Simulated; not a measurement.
# ErH2O8K3, PBE: a self-consistent calculation at fixed positions

Program: an electronic-structure code (development build), plane waves with its own PAW datasets. The cell is a known structure type with other elements put in, at an estimated volume. It was generated, and needn't be a real material.

## Input

Lengths are in Å, energies in eV and positions fractional. Keys for the starting density, mixing and convergence are left out.

```yaml
crystal:
  lattice:
    - [5.772203, 0.0, 0.0]
    - [-2.886101, 4.998878, 0.0]
    - [0.0, 0.0, 7.46436]
  atoms:
    - { symbol: Er, position: [0.0, 0.0, 0.5] }
    - { symbol: H, position: [0.6667, 0.3333, 0.7479] }
    - { symbol: H, position: [0.3333, 0.6667, 0.2521] }
    - { symbol: O, position: [0.6667, 0.3333, 0.9581] }
    - { symbol: O, position: [0.3333, 0.6667, 0.0419] }
    - { symbol: O, position: [0.3506, 0.1753, 0.6723] }
    - { symbol: O, position: [0.8247, 0.1753, 0.6723] }
    - { symbol: O, position: [0.8247, 0.6494, 0.6723] }
    - { symbol: O, position: [0.1753, 0.3506, 0.3277] }
    - { symbol: O, position: [0.1753, 0.8247, 0.3277] }
    - { symbol: O, position: [0.6494, 0.8247, 0.3277] }
    - { symbol: K, position: [0.6667, 0.3333, 0.2941] }
    - { symbol: K, position: [0.3333, 0.6667, 0.7059] }
    - { symbol: K, position: [0.0, 0.0, 0.0] }
kpoints:
  mp_grid: { grid: [4, 4, 3], shift: [0.0, 0.0, 0.0] }
magnetization:
  spin_polarized: false
scf:
  occupations: { method: methfessel_paxton, width: 0.1559 }
  lower_state_search: "off"
hamiltonian:
  pseudopotentials: { kind: paw }
  xc: pbe
total_charge: 1
basis:
  ecutwfc: 420
```

## Result

- Free energy: -21259.0194 eV per cell, -1518.5014 eV per atom (its zero depends on the PAW datasets)
- Energy extrapolated to zero smearing: -21259.0240 eV per cell
- Valence electrons: 98
- k-points at the start of the run: 17
- Spin: not polarised

Electrons near each atom are the smooth valence density's integral over a sphere (radii in Å: Er 1.40, H 0.66, O 0.95, K 1.40). The spheres may overlap, only waves up to 11 Å⁻¹ are summed, and the values aren't ionic charges.

| Atom | Electrons |
|---|---|
| Er 1 | 20.29 |
| H 2 | 0.41 |
| H 3 | 0.41 |
| O 4 | 5.20 |
| O 5 | 5.20 |
| O 6 | 5.34 |
| O 7 | 5.34 |
| O 8 | 5.34 |
| O 9 | 5.34 |
| O 10 | 5.34 |
| O 11 | 5.34 |
| K 12 | 7.85 |
| K 13 | 7.85 |
| K 14 | 7.79 |

Long-wave Fourier components of the smooth valence density, as its integral over the cell times exp(-iG·r), in electrons:

| h k l | d, Å | Re | Im |
|---|---|---|---|
| 0 0 1 | 7.464 | -21.6 | 0.00 |
| 0 1 0 | 4.999 | 15.5 | 0.00 |
| 1 0 0 | 4.999 | 15.5 | 0.00 |
| 1 -1 0 | 4.999 | 15.5 | 0.00 |
| 0 1 1 | 4.154 | -13.8 | 0.00 |
| 0 1 -1 | 4.154 | -16.9 | 0.00 |
| 1 0 1 | 4.154 | -16.9 | 0.00 |
| 1 0 -1 | 4.154 | -13.8 | 0.00 |
| 1 -1 1 | 4.154 | -13.8 | 0.00 |
| 1 -1 -1 | 4.154 | -16.9 | 0.00 |
| 0 0 2 | 3.732 | 2.84 | 0.00 |
| 0 1 2 | 2.991 | 20.2 | 0.00 |
| 0 1 -2 | 2.991 | 17.6 | 0.00 |
| 1 0 2 | 2.991 | 17.6 | 0.00 |

This state isn't known to be the ground state.
